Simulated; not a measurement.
# OLa, r2SCAN: a self-consistent calculation at fixed positions

Program: an electronic-structure code (development build), plane waves with its own PAW datasets. The cell is a known structure type with other elements put in, at an estimated volume. It was generated, and needn't be a real material.

## Input

Lengths are in Å, energies in eV and positions fractional. Keys for the starting density, mixing and convergence are left out.

```yaml
crystal:
  lattice:
    - [0.0, 2.637429, 2.637429]
    - [2.637429, 0.0, 2.637429]
    - [2.637429, 2.637429, 0.0]
  atoms:
    - { symbol: O, position: [0.0, 0.0, 0.0] }
    - { symbol: La, position: [0.5, 0.5, 0.5] }
kpoints:
  mp_grid: { grid: [6, 6, 6], shift: [0.0, 0.0, 0.0] }
magnetization:
  spin_polarized: false
scf:
  occupations: { method: fermi_dirac }
  lower_state_search: "off"
hamiltonian:
  pseudopotentials: { kind: paw }
  xc: r2scan
basis:
  ecutwfc: 500
```

## Result

- Free energy: -6836.7476 eV per cell, -3418.3738 eV per atom (its zero depends on the PAW datasets)
- Energy extrapolated to zero smearing: -6836.7380 eV per cell
- Valence electrons: 17
- k-points at the start of the run: 16
- Spin: not polarised

Electrons near each atom are the smooth valence density's integral over a sphere (radii in Å: O 0.95, La 1.40). The spheres may overlap, only waves up to 11 Å⁻¹ are summed, and the values aren't ionic charges.

| Atom | Electrons |
|---|---|
| O 1 | 5.64 |
| La 2 | 8.27 |

Long-wave Fourier components of the smooth valence density, as its integral over the cell times exp(-iG·r), in electrons:

| h k l | d, Å | Re | Im |
|---|---|---|---|
| 0 0 1 | 3.045 | 0.46 | 0.00 |
| 0 1 0 | 3.045 | 0.46 | 0.00 |
| 1 0 0 | 3.045 | 0.46 | 0.00 |
| 1 1 1 | 3.045 | 0.46 | 0.00 |
| 0 1 1 | 2.637 | 7.27 | 0.00 |
| 1 0 1 | 2.637 | 7.27 | 0.00 |
| 1 1 0 | 2.637 | 7.27 | 0.00 |
| 0 1 -1 | 1.865 | 3.71 | 0.00 |
| 1 0 -1 | 1.865 | 3.71 | 0.00 |
| 1 1 2 | 1.865 | 3.71 | 0.00 |
| 1 2 1 | 1.865 | 3.71 | 0.00 |
| 1 -1 0 | 1.865 | 3.71 | 0.00 |
| 2 1 1 | 1.865 | 3.71 | 0.00 |
| 0 1 2 | 1.590 | 1.68 | 0.00 |

This state isn't known to be the ground state.
